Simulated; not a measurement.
# F12Tl2Ag, PBE: a self-consistent calculation at fixed positions

Program: an electronic-structure code (development build), plane waves with its own PAW datasets. The cell is a known structure type with other elements put in, then strained and with its atoms displaced. It was generated, and needn't be a real material.

## Input

Lengths are in Å, energies in eV and positions fractional. Keys for the starting density, mixing and convergence are left out.

```yaml
crystal:
  lattice:
    - [5.184139, -0.127992, -0.113289]
    - [2.211369, 4.850298, -0.060015]
    - [-0.07792, 2.204244, 8.084138]
  atoms:
    - { symbol: F, position: [0.325078, 0.281784, 0.199958] }
    - { symbol: F, position: [0.669677, 0.771834, 0.785552] }
    - { symbol: F, position: [0.127837, 0.816688, 0.289236] }
    - { symbol: F, position: [0.898586, 0.20432, 0.734916] }
    - { symbol: F, position: [0.674061, 0.749174, 0.112655] }
    - { symbol: F, position: [0.30343, 0.22358, 0.893064] }
    - { symbol: F, position: [0.833943, 0.199479, 0.363204] }
    - { symbol: F, position: [0.222462, 0.739693, 0.624604] }
    - { symbol: Tl, position: [0.718594, 0.034322, 0.224258] }
    - { symbol: Tl, position: [0.265093, 0.96422, 0.755921] }
    - { symbol: F, position: [0.68386, 0.792875, 0.421648] }
    - { symbol: F, position: [0.314287, 0.282049, 0.586784] }
    - { symbol: F, position: [0.809038, 0.247647, 0.030235] }
    - { symbol: F, position: [0.199878, 0.736699, 0.95959] }
    - { symbol: Ag, position: [0.51921, 0.531901, 0.513906] }
kpoints:
  mp_grid: { grid: [4, 4, 3], shift: [0.0, 0.0, 0.5] }
magnetization:
  spin_polarized: false
scf:
  occupations: { method: fermi_dirac }
  lower_state_search: "off"
hamiltonian:
  pseudopotentials: { kind: paw }
  xc: pbe
basis:
  ecutwfc: 420
```

## Result

- Free energy: -40154.6005 eV per cell, -2676.9734 eV per atom (its zero depends on the PAW datasets)
- Energy extrapolated to zero smearing: -40154.3961 eV per cell
- Valence electrons: 129
- k-points at the start of the run: 26
- Spin: not polarised

Electrons near each atom are the smooth valence density's integral over a sphere (radii in Å: F 0.96, Tl 1.40, Ag 1.40). The spheres may overlap, only waves up to 11 Å⁻¹ are summed, and the values aren't ionic charges.

| Atom | Electrons |
|---|---|
| F 1 | 6.63 |
| F 2 | 6.65 |
| F 3 | 6.66 |
| F 4 | 6.75 |
| F 5 | 6.57 |
| F 6 | 6.56 |
| F 7 | 6.75 |
| F 8 | 6.81 |
| Tl 9 | 12.43 |
| Tl 10 | 12.46 |
| F 11 | 6.78 |
| F 12 | 6.70 |
| F 13 | 6.60 |
| F 14 | 6.59 |
| Ag 15 | 18.17 |

Long-wave Fourier components of the smooth valence density, as its integral over the cell times exp(-iG·r), in electrons:

| h k l | d, Å | Re | Im |
|---|---|---|---|
| 0 0 1 | 8.086 | -11.1 | 2.17 |
| 0 1 0 | 4.735 | 9.71 | 3.21 |
| 1 0 0 | 4.724 | -16.1 | -0.49 |
| 0 1 1 | 4.647 | 12.5 | -8.06 |
| 1 1 0 | 4.359 | 16.5 | -3.45 |
| 1 0 -1 | 4.352 | -9.33 | 0.78 |
| 0 0 2 | 4.043 | -5.45 | -3.60 |
| 1 1 1 | 4.028 | 6.50 | 3.04 |
| 1 0 1 | 3.852 | 33.9 | -1.19 |
| 0 1 -1 | 3.689 | 15.3 | -2.59 |
| 1 1 -1 | 3.671 | -33.8 | 2.13 |
| 0 1 2 | 3.567 | -33.5 | 10.9 |
| 1 0 -2 | 3.308 | -10.3 | -5.41 |
| 1 1 2 | 3.143 | 15.7 | -2.52 |

This state isn't known to be the ground state.
